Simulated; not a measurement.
# Br2O4Pr2, PBE +U: a self-consistent calculation at fixed positions

Program: an electronic-structure code (development build), plane waves with its own PAW datasets. The cell is a known structure type with other elements put in, at an estimated volume. It was generated, and needn't be a real material.

## Input

Lengths are in Å, energies in eV and positions fractional. Keys for the starting density, mixing and convergence are left out.

```yaml
crystal:
  lattice:
    - [4.180281, 0.0, 0.0]
    - [2.09014, -10.282716, 0.0]
    - [0.0, 0.0, -4.052001]
  atoms:
    - { symbol: Br, position: [0.18534, 0.62932, 0.75] }
    - { symbol: Br, position: [0.81466, 0.37068, 0.25] }
    - { symbol: O, position: [0.03554, 0.92892, 0.75] }
    - { symbol: O, position: [0.96446, 0.07108, 0.25] }
    - { symbol: Pr, position: [0.92182, 0.15636, 0.75], spin: 2.0 }
    - { symbol: Pr, position: [0.07818, 0.84364, 0.25], spin: -2.0 }
    - { symbol: O, position: [0.41922, 0.16156, 0.75] }
    - { symbol: O, position: [0.58078, 0.83844, 0.25] }
kpoints:
  mp_grid: { grid: [5, 2, 5], shift: [0.0, 0.0, 0.5] }
magnetization:
  spin_polarized: true
scf:
  occupations: { method: cold, width: 0.1008 }
hamiltonian:
  pseudopotentials: { kind: paw }
  xc: pbe
  hubbard:
    sites: [{ species: Pr, l: f, u_eff: 2.32 }]
    projectors: all-electron-ortho-atomic
basis:
  ecutwfc: 420
```

## Result

- Free energy: -21708.8182 eV per cell, -2713.6023 eV per atom (its zero depends on the PAW datasets)
- Energy extrapolated to zero smearing: -21708.8132 eV per cell
- Valence electrons: 64
- k-points at the start of the run: 18
- Spin: collinear
- Total spin moment of the cell: about 0.0 μB

Electrons near each atom are the smooth valence density's integral over a sphere (radii in Å: Br 1.40, O 0.95, Pr 1.40). The spheres may overlap, only waves up to 11 Å⁻¹ are summed, and the values aren't ionic charges. The spin moments are the program's own, from other spheres that don't overlap.

| Atom | Electrons | Spin moment, μB |
|---|---|---|
| Br 1 | 5.96 | 0.11 |
| Br 2 | 5.96 | -0.11 |
| O 3 | 5.62 | 0.13 |
| O 4 | 5.62 | -0.12 |
| Pr 5 | 10.70 | 1.07 |
| Pr 6 | 10.70 | -1.07 |
| O 7 | 5.63 | -0.05 |
| O 8 | 5.63 | 0.05 |

Long-wave Fourier components of the smooth valence density, as its integral over the cell times exp(-iG·r), in electrons:

| h k l | d, Å | Re | Im |
|---|---|---|---|
| 0 1 0 | 10.283 | 21.0 | 0.00 |
| 0 2 0 | 5.141 | -5.61 | 0.00 |
| 1 0 0 | 4.096 | 18.1 | 0.00 |
| 1 1 0 | 4.096 | 18.1 | 0.00 |
| 0 1 1 | 3.770 | 10.4 | 0.00 |
| 0 1 -1 | 3.770 | -10.4 | 0.00 |
| 1 2 0 | 3.569 | 1.60 | 0.00 |
| 1 -1 0 | 3.569 | 1.60 | 0.00 |
| 0 3 0 | 3.428 | -14.8 | 0.00 |
| 0 2 1 | 3.182 | 18.4 | 0.00 |
| 0 2 -1 | 3.182 | -18.4 | 0.00 |
| 1 3 0 | 2.932 | 7.65 | 0.00 |
| 1 -2 0 | 2.932 | 7.65 | 0.00 |
| 1 0 1 | 2.881 | 6.06 | 0.00 |

A later search on this cell and these settings reached a state 7.1 meV per atom lower, so the state above isn't the ground state. An open f shell has many self-consistent states, and a run often ends in a higher one.
